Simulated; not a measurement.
# TiCl2, r2SCAN0: a self-consistent calculation at fixed positions

Program: an electronic-structure code (development build), plane waves with its own PAW datasets. The cell is a known structure type with other elements put in, then strained and with its atoms displaced. It was generated, and needn't be a real material.

## Input

Lengths are in Å, energies in eV and positions fractional. Keys for the starting density, mixing and convergence are left out.

```yaml
crystal:
  lattice:
    - [0.00884, 3.188854, 3.294118]
    - [3.29202, 0.054458, 3.2485]
    - [3.378276, 3.229492, -0.031798]
  atoms:
    - { symbol: Ti, position: [0.964023, 0.976822, 0.008185], spin: 1.0 }
    - { symbol: Cl, position: [0.283596, 0.218916, 0.222851] }
    - { symbol: Cl, position: [0.703976, 0.850027, 0.7355] }
kpoints:
  mp_grid: { grid: [3, 3, 3], shift: [0, 0, 0] }
magnetization:
  spin_polarized: true
scf:
  occupations: { method: fermi_dirac, width: 0.0211 }
hamiltonian:
  pseudopotentials: { kind: paw }
  xc: r2scan0
basis:
  ecutwfc: 500
```

## Result

The hybrid ran on the mesh above. Its free energy and density were then corrected to a 5×5×5 mesh, by adding the change that an r2SCAN run showed between the two meshes.

- Free energy: -4674.8766 eV per cell, -1558.2922 eV per atom (its zero depends on the PAW datasets)
- Valence electrons: 26
- k-points at the start of the run: 14
- Spin: collinear
- Total spin moment of the cell: about 2.0 μB

Electrons near each atom are the smooth valence density's integral over a sphere (radii in Å: Ti 1.40, Cl 1.28). The spheres may overlap, only waves up to 11 Å⁻¹ are summed, and the values aren't ionic charges. The spin moments are the program's own, from other spheres that don't overlap.

| Atom | Electrons | Spin moment, μB |
|---|---|---|
| Ti 1 | 10.44 | 1.61 |
| Cl 2 | 6.29 | -0.01 |
| Cl 3 | 6.30 | 0.00 |

Long-wave Fourier components of the smooth valence density, as its integral over the cell times exp(-iG·r), in electrons:

| h k l | d, Å | Re | Im |
|---|---|---|---|
| 0 0 1 | 3.830 | 8.83 | -0.39 |
| 1 1 1 | 3.783 | 6.11 | 2.74 |
| 1 0 0 | 3.766 | 5.89 | 1.80 |
| 0 1 0 | 3.699 | 11.7 | 0.45 |
| 0 1 1 | 3.329 | 0.52 | 1.38 |
| 1 1 0 | 3.287 | -0.53 | 4.31 |
| 1 0 1 | 3.181 | 0.10 | 0.08 |
| 1 0 -1 | 2.367 | 10.1 | 1.25 |
| 1 1 2 | 2.334 | 9.94 | 1.92 |
| 1 2 1 | 2.312 | 8.60 | 1.73 |
| 2 1 1 | 2.291 | 9.08 | 2.95 |
| 0 1 -1 | 2.280 | 9.32 | -0.17 |
| 1 -1 0 | 2.267 | 8.84 | 1.27 |
| 0 1 2 | 2.026 | 3.63 | 0.17 |

This state isn't known to be the ground state.
